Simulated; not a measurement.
# IrSe4Mo2, r2SCAN: a self-consistent calculation at fixed positions

Program: an electronic-structure code (development build), plane waves with its own PAW datasets. The cell is a known structure type with other elements put in, then strained and with its atoms displaced. It was generated, and needn't be a real material.

## Input

Lengths are in Å, energies in eV and positions fractional. Keys for the starting density, mixing and convergence are left out.

```yaml
crystal:
  lattice:
    - [0.010522, 3.451732, 0.018101]
    - [3.895328, -1.685488, 5.408671]
    - [3.019396, -0.01936, -5.424662]
  atoms:
    - { symbol: Ir, position: [0.993822, 0.986678, 0.998683] }
    - { symbol: Se, position: [0.374146, 0.73181, 0.031172] }
    - { symbol: Se, position: [0.627937, 0.270141, 0.979812] }
    - { symbol: Se, position: [0.112492, 0.19906, 0.443159] }
    - { symbol: Se, position: [0.915609, 0.784803, 0.54031] }
    - { symbol: Mo, position: [0.246039, 0.511083, 0.296937] }
    - { symbol: Mo, position: [0.757675, 0.491525, 0.693504] }
kpoints:
  mp_grid: { grid: [5, 3, 3], shift: [0.0, 0.5, 0.5] }
magnetization:
  spin_polarized: false
scf:
  occupations: { method: fermi_dirac }
  lower_state_search: "off"
hamiltonian:
  pseudopotentials: { kind: paw }
  xc: r2scan
basis:
  ecutwfc: 500
```

## Result

- Free energy: -43798.6884 eV per cell, -6256.9555 eV per atom (its zero depends on the PAW datasets)
- Energy extrapolated to zero smearing: -43798.6333 eV per cell
- Valence electrons: 109
- k-points at the start of the run: 23
- Spin: not polarised

Electrons near each atom are the smooth valence density's integral over a sphere (radii in Å: Ir 1.40, Se 1.40, Mo 1.40). The spheres may overlap, only waves up to 11 Å⁻¹ are summed, and the values aren't ionic charges.

| Atom | Electrons |
|---|---|
| Ir 1 | 16.12 |
| Se 2 | 15.33 |
| Se 3 | 15.27 |
| Se 4 | 15.24 |
| Se 5 | 15.33 |
| Mo 6 | 12.77 |
| Mo 7 | 12.66 |

Long-wave Fourier components of the smooth valence density, as its integral over the cell times exp(-iG·r), in electrons:

| h k l | d, Å | Re | Im |
|---|---|---|---|
| 0 1 0 | 6.043 | -4.79 | 1.82 |
| 0 0 1 | 5.620 | 7.91 | -2.45 |
| 0 1 -1 | 5.421 | 13.4 | 0.61 |
| 0 1 1 | 3.449 | 6.09 | -0.17 |
| 1 0 0 | 3.328 | 14.1 | -1.13 |
| 0 2 -1 | 3.312 | 8.52 | 2.58 |
| 1 -1 0 | 3.310 | 12.4 | -2.94 |
| 0 1 -2 | 3.101 | 6.46 | -0.39 |
| 1 0 -1 | 3.025 | -1.05 | 1.20 |
| 0 2 0 | 3.021 | -14.5 | -0.21 |
| 1 -1 1 | 3.007 | 2.35 | 1.44 |
| 0 0 2 | 2.810 | 34.7 | -0.12 |
| 1 0 1 | 2.726 | -39.9 | 1.55 |
| 1 -1 -1 | 2.718 | -37.1 | 2.98 |

This state isn't known to be the ground state.
